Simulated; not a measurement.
# KRh, PBE: a self-consistent calculation at fixed positions

Program: an electronic-structure code (development build), plane waves with its own PAW datasets. The system is an isolated atom, molecule or cluster in a periodic box.

## Input

Lengths are in Å, energies in eV and positions fractional. Keys for the starting density, mixing and convergence are left out.

```yaml
crystal:
  lattice:
    - [8.309077, 0.0, 0.0]
    - [0.0, 12.304046, 0.0]
    - [0.0, 0.0, 6.003735]
  atoms:
    - { symbol: K, position: [0.53839, 0.345948, 0.693406] }
    - { symbol: Rh, position: [0.717751, 0.599892, 0.666834] }
kpoints:
  mp_grid: { grid: [1, 1, 1], shift: [0.0, 0.0, 0.0] }
magnetization:
  spin_polarized: false
scf:
  occupations: { method: fermi_dirac }
  lower_state_search: "off"
hamiltonian:
  pseudopotentials: { kind: paw }
  xc: pbe
basis:
  ecutwfc: 420
```

## Result

- Free energy: -7935.4658 eV per cell, -3967.7329 eV per atom (its zero depends on the PAW datasets)
- Energy extrapolated to zero smearing: -7935.2163 eV per cell
- Valence electrons: 26
- k-points at the start of the run: 1
- Spin: not polarised

Electrons near each atom are the smooth valence density's integral over a sphere (radii in Å: K 1.40, Rh 1.40). The spheres may overlap, only waves up to 11 Å⁻¹ are summed, and the values aren't ionic charges.

| Atom | Electrons |
|---|---|
| K 1 | 7.78 |
| Rh 2 | 15.72 |

Long-wave Fourier components of the smooth valence density, as its integral over the cell times exp(-iG·r), in electrons:

| h k l | d, Å | Re | Im |
|---|---|---|---|
| 0 1 0 | 12.304 | -18.4 | 3.00 |
| 1 0 0 | 8.309 | -10.9 | 17.7 |
| 1 1 0 | 6.886 | -0.59 | -9.28 |
| 1 -1 0 | 6.886 | 14.2 | -17.6 |
| 0 2 0 | 6.152 | 2.32 | -7.44 |
| 0 0 1 | 6.004 | -10.0 | 19.9 |
| 0 1 1 | 5.396 | 5.34 | -16.3 |
| 0 1 -1 | 5.396 | 9.28 | 11.8 |
| 1 2 0 | 4.944 | 13.0 | 0.42 |
| 1 -2 0 | 4.944 | -10.2 | 7.34 |
| 1 0 1 | 4.866 | -9.78 | -16.1 |
| 1 0 -1 | 4.866 | 17.2 | 1.20 |
| 1 1 1 | 4.525 | 7.83 | 4.51 |
| 1 1 -1 | 4.525 | -5.70 | 4.94 |

This state isn't known to be the ground state.
